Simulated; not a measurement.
# Cl2Ag5S4P, PBE: a self-consistent calculation at fixed positions

Program: an electronic-structure code (development build), plane waves with its own PAW datasets. The cell is strained, with displaced atoms. It was generated, and needn't be a real material.

## Input

Lengths are in Å, energies in eV and positions fractional. Keys for the starting density, mixing and convergence are left out.

```yaml
crystal:
  lattice:
    - [-7.381785, 0.138014, -0.147058]
    - [0.124212, 0.067914, 6.490137]
    - [-0.041679, 5.631674, 3.305533]
  atoms:
    - { symbol: Cl, position: [0.466168, 0.253467, 0.674584] }
    - { symbol: Cl, position: [0.489318, 0.959802, 0.333584] }
    - { symbol: Ag, position: [0.746269, 0.689003, 0.353796] }
    - { symbol: Ag, position: [0.219105, 0.045462, 0.626414] }
    - { symbol: Ag, position: [0.219316, 0.641182, 0.371818] }
    - { symbol: Ag, position: [0.78586, 0.081321, 0.625324] }
    - { symbol: S, position: [0.982084, 0.155725, 0.240963] }
    - { symbol: S, position: [0.975331, 0.412722, 0.691107] }
    - { symbol: Ag, position: [0.471487, 0.357214, 0.066163] }
    - { symbol: S, position: [0.783807, 0.603428, 0.020175] }
    - { symbol: S, position: [0.265523, 0.665363, 0.994819] }
    - { symbol: P, position: [0.992612, 0.457292, 0.00738] }
kpoints:
  mp_grid: { grid: [3, 3, 3], shift: [0.0, 0.5, 0.0] }
magnetization:
  spin_polarized: false
scf:
  occupations: { method: fermi_dirac }
  lower_state_search: "off"
hamiltonian:
  pseudopotentials: { kind: paw }
  xc: pbe
basis:
  ecutwfc: 420
```

## Result

- Free energy: -44476.0979 eV per cell, -3706.3415 eV per atom (its zero depends on the PAW datasets)
- Energy extrapolated to zero smearing: -44476.0974 eV per cell
- Valence electrons: 138
- k-points at the start of the run: 14
- Spin: not polarised

Electrons near each atom are the smooth valence density's integral over a sphere (radii in Å: Cl 1.28, Ag 1.40, S 1.32, P 1.39). The spheres may overlap, only waves up to 11 Å⁻¹ are summed, and the values aren't ionic charges.

| Atom | Electrons |
|---|---|
| Cl 1 | 6.24 |
| Cl 2 | 6.30 |
| Ag 3 | 17.91 |
| Ag 4 | 18.03 |
| Ag 5 | 18.00 |
| Ag 6 | 17.84 |
| S 7 | 5.81 |
| S 8 | 5.32 |
| Ag 9 | 18.12 |
| S 10 | 5.69 |
| S 11 | 5.40 |
| P 12 | 5.99 |

Long-wave Fourier components of the smooth valence density, as its integral over the cell times exp(-iG·r), in electrons:

| h k l | d, Å | Re | Im |
|---|---|---|---|
| 1 0 0 | 7.374 | -4.31 | -3.22 |
| 0 1 1 | 5.666 | -0.18 | 15.0 |
| 0 0 1 | 5.594 | -23.8 | -9.03 |
| 0 1 0 | 5.557 | -2.20 | -2.31 |
| 1 -1 0 | 4.555 | 5.01 | -6.80 |
| 1 0 1 | 4.540 | -11.7 | 7.42 |
| 1 -1 -1 | 4.527 | 5.37 | -6.60 |
| 1 1 1 | 4.460 | 9.33 | 14.1 |
| 1 0 -1 | 4.378 | -14.8 | -9.10 |
| 1 1 0 | 4.329 | 3.56 | 11.2 |
| 2 0 0 | 3.687 | -29.3 | 6.44 |
| 0 1 2 | 3.264 | -57.0 | -27.5 |
| 0 2 1 | 3.243 | -9.43 | 52.5 |
| 0 1 -1 | 3.202 | -45.5 | -35.2 |

This state isn't known to be the ground state.
